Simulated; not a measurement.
# Au4Mg2, PBE: a self-consistent calculation at fixed positions

Program: an electronic-structure code (development build), plane waves with its own PAW datasets. The cell is a known structure type with other elements put in, then strained and with its atoms displaced. It was generated, and needn't be a real material.

## Input

Lengths are in Å, energies in eV and positions fractional. Keys for the starting density, mixing and convergence are left out.

```yaml
crystal:
  lattice:
    - [0.03925, 3.88343, 3.874642]
    - [3.911886, 0.03249, 3.881401]
    - [3.861221, 3.839525, 0.083155]
  atoms:
    - { symbol: Au, position: [0.65902, 0.633405, 0.600406] }
    - { symbol: Au, position: [0.213415, 0.632803, 0.557951] }
    - { symbol: Au, position: [0.674501, 0.630342, 0.086661] }
    - { symbol: Au, position: [0.656434, 0.047223, 0.678189] }
    - { symbol: Mg, position: [0.018844, 0.983112, 0.014709] }
    - { symbol: Mg, position: [0.249572, 0.246146, 0.322468] }
kpoints:
  mp_grid: { grid: [4, 4, 4], shift: [0.0, 0.5, 0.5] }
magnetization:
  spin_polarized: false
scf:
  occupations: { method: fermi_dirac }
  lower_state_search: "off"
hamiltonian:
  pseudopotentials: { kind: paw }
  xc: pbe
basis:
  ecutwfc: 420
```

## Result

- Free energy: -56444.4794 eV per cell, -9407.4132 eV per atom (its zero depends on the PAW datasets)
- Energy extrapolated to zero smearing: -56444.4516 eV per cell
- Valence electrons: 96
- k-points at the start of the run: 32
- Spin: not polarised

Electrons near each atom are the smooth valence density's integral over a sphere (radii in Å: Au 1.40, Mg 1.40). The spheres may overlap, only waves up to 11 Å⁻¹ are summed, and the values aren't ionic charges.

| Atom | Electrons |
|---|---|
| Au 1 | 18.05 |
| Au 2 | 18.04 |
| Au 3 | 18.32 |
| Au 4 | 18.28 |
| Mg 5 | 8.79 |
| Mg 6 | 8.80 |

Long-wave Fourier components of the smooth valence density, as its integral over the cell times exp(-iG·r), in electrons:

| h k l | d, Å | Re | Im |
|---|---|---|---|
| 1 1 1 | 4.505 | -12.0 | -12.3 |
| 0 1 0 | 4.454 | -7.75 | 21.7 |
| 1 0 0 | 4.444 | -11.8 | 14.8 |
| 0 0 1 | 4.376 | -15.3 | 11.8 |
| 0 1 1 | 3.866 | 2.24 | 3.95 |
| 1 0 1 | 3.845 | -4.46 | 3.58 |
| 1 1 0 | 3.835 | -4.47 | -2.05 |
| 1 2 1 | 2.755 | 13.7 | -9.47 |
| 2 1 1 | 2.743 | 14.8 | -0.48 |
| 1 -1 0 | 2.731 | 16.5 | 5.67 |
| 1 1 2 | 2.722 | 9.83 | -9.88 |
| 1 0 -1 | 2.691 | 18.0 | 14.7 |
| 0 1 -1 | 2.688 | 14.8 | -7.34 |
| 1 2 2 | 2.346 | 14.3 | -17.2 |

This state isn't known to be the ground state.
